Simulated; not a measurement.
# MgPt, r2SCAN: a self-consistent calculation at fixed positions

Program: an electronic-structure code (development build), plane waves with its own PAW datasets. The cell is a known structure type with other elements put in, then strained and with its atoms displaced. It was generated, and needn't be a real material.

## Input

Lengths are in Å, energies in eV and positions fractional. Keys for the starting density, mixing and convergence are left out.

```yaml
crystal:
  lattice:
    - [3.109137, 0.056938, 0.021094]
    - [0.056938, 3.131349, -0.003871]
    - [0.021094, -0.003871, 3.33647]
  atoms:
    - { symbol: Mg, position: [0.936842, 0.014601, 0.98675] }
    - { symbol: Pt, position: [0.522066, 0.528928, 0.476828] }
kpoints:
  mp_grid: { grid: [6, 6, 5], shift: [0.5, 0.0, 0.5] }
magnetization:
  spin_polarized: false
scf:
  occupations: { method: cold, width: 0.0403 }
  lower_state_search: "off"
hamiltonian:
  pseudopotentials: { kind: paw }
  xc: r2scan
basis:
  ecutwfc: 500
```

## Result

- Free energy: -14464.7853 eV per cell, -7232.3926 eV per atom (its zero depends on the PAW datasets)
- Energy extrapolated to zero smearing: -14464.7854 eV per cell
- Valence electrons: 28
- k-points at the start of the run: 90
- Spin: not polarised

Electrons near each atom are the smooth valence density's integral over a sphere (radii in Å: Mg 1.40, Pt 1.40). The spheres may overlap, only waves up to 11 Å⁻¹ are summed, and the values aren't ionic charges.

| Atom | Electrons |
|---|---|
| Mg 1 | 9.28 |
| Pt 2 | 17.01 |

Long-wave Fourier components of the smooth valence density, as its integral over the cell times exp(-iG·r), in electrons:

| h k l | d, Å | Re | Im |
|---|---|---|---|
| 0 0 1 | 3.336 | -4.39 | -1.12 |
| 0 1 0 | 3.130 | -3.96 | 1.40 |
| 1 0 0 | 3.107 | -4.47 | 4.41 |
| 1 0 1 | 2.289 | 13.4 | 2.92 |
| 0 1 -1 | 2.286 | 13.6 | -3.61 |
| 0 1 1 | 2.279 | 14.0 | -0.34 |
| 1 0 -1 | 2.259 | 13.3 | -0.26 |
| 1 1 0 | 2.247 | 13.2 | -0.59 |
| 1 -1 0 | 2.166 | 12.6 | 3.14 |
| 1 1 1 | 1.870 | -0.44 | 3.07 |
| 1 1 -1 | 1.857 | 0.40 | 3.70 |
| 1 -1 1 | 1.826 | -0.70 | 1.93 |
| 1 -1 -1 | 1.808 | -0.27 | 2.66 |
| 0 0 2 | 1.668 | 9.13 | 2.08 |

This state isn't known to be the ground state.
